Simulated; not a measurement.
# SeHo, PBE: a self-consistent calculation at fixed positions

Program: an electronic-structure code (development build), plane waves with its own PAW datasets. The cell matches entry 1538304 of the Crystallography Open Database, at 1.011 times its volume per atom.

## Input

Lengths are in Å, energies in eV and positions fractional. Keys for the starting density, mixing and convergence are left out.

```yaml
crystal:
  lattice:
    - [0.0, 2.843318, 2.843318]
    - [2.843318, 0.0, 2.843318]
    - [2.843318, 2.843318, 0.0]
  atoms:
    - { symbol: Se, position: [0.5, 0.5, 0.5] }
    - { symbol: Ho, position: [0.0, 0.0, 0.0] }
kpoints:
  mp_grid: { grid: [6, 6, 6], shift: [0.0, 0.0, 0.0] }
magnetization:
  spin_polarized: false
scf:
  occupations: { method: fermi_dirac }
  lower_state_search: "off"
hamiltonian:
  pseudopotentials: { kind: paw }
  xc: pbe
basis:
  ecutwfc: 420
```

## Result

- Free energy: -16790.0490 eV per cell, -8395.0245 eV per atom (its zero depends on the PAW datasets)
- Energy extrapolated to zero smearing: -16789.7196 eV per cell
- Valence electrons: 37
- k-points at the start of the run: 16
- Spin: not polarised

Electrons near each atom are the smooth valence density's integral over a sphere (radii in Å: Se 1.40, Ho 1.40). The spheres may overlap, only waves up to 11 Å⁻¹ are summed, and the values aren't ionic charges.

| Atom | Electrons |
|---|---|
| Se 1 | 15.25 |
| Ho 2 | 18.98 |

Long-wave Fourier components of the smooth valence density, as its integral over the cell times exp(-iG·r), in electrons:

| h k l | d, Å | Re | Im |
|---|---|---|---|
| 0 0 1 | 3.283 | 2.86 | 0.00 |
| 0 1 0 | 3.283 | 2.86 | 0.00 |
| 1 0 0 | 3.283 | 2.86 | 0.00 |
| 1 1 1 | 3.283 | 2.86 | 0.00 |
| 0 1 1 | 2.843 | 23.7 | 0.00 |
| 1 0 1 | 2.843 | 23.7 | 0.00 |
| 1 1 0 | 2.843 | 23.7 | 0.00 |
| 0 1 -1 | 2.010 | 17.3 | 0.00 |
| 1 0 -1 | 2.010 | 17.3 | 0.00 |
| 1 1 2 | 2.010 | 17.3 | 0.00 |
| 1 2 1 | 2.010 | 17.3 | 0.00 |
| 1 -1 0 | 2.010 | 17.3 | 0.00 |
| 2 1 1 | 2.010 | 17.3 | 0.00 |
| 0 1 2 | 1.715 | 1.11 | 0.00 |

This state isn't known to be the ground state.
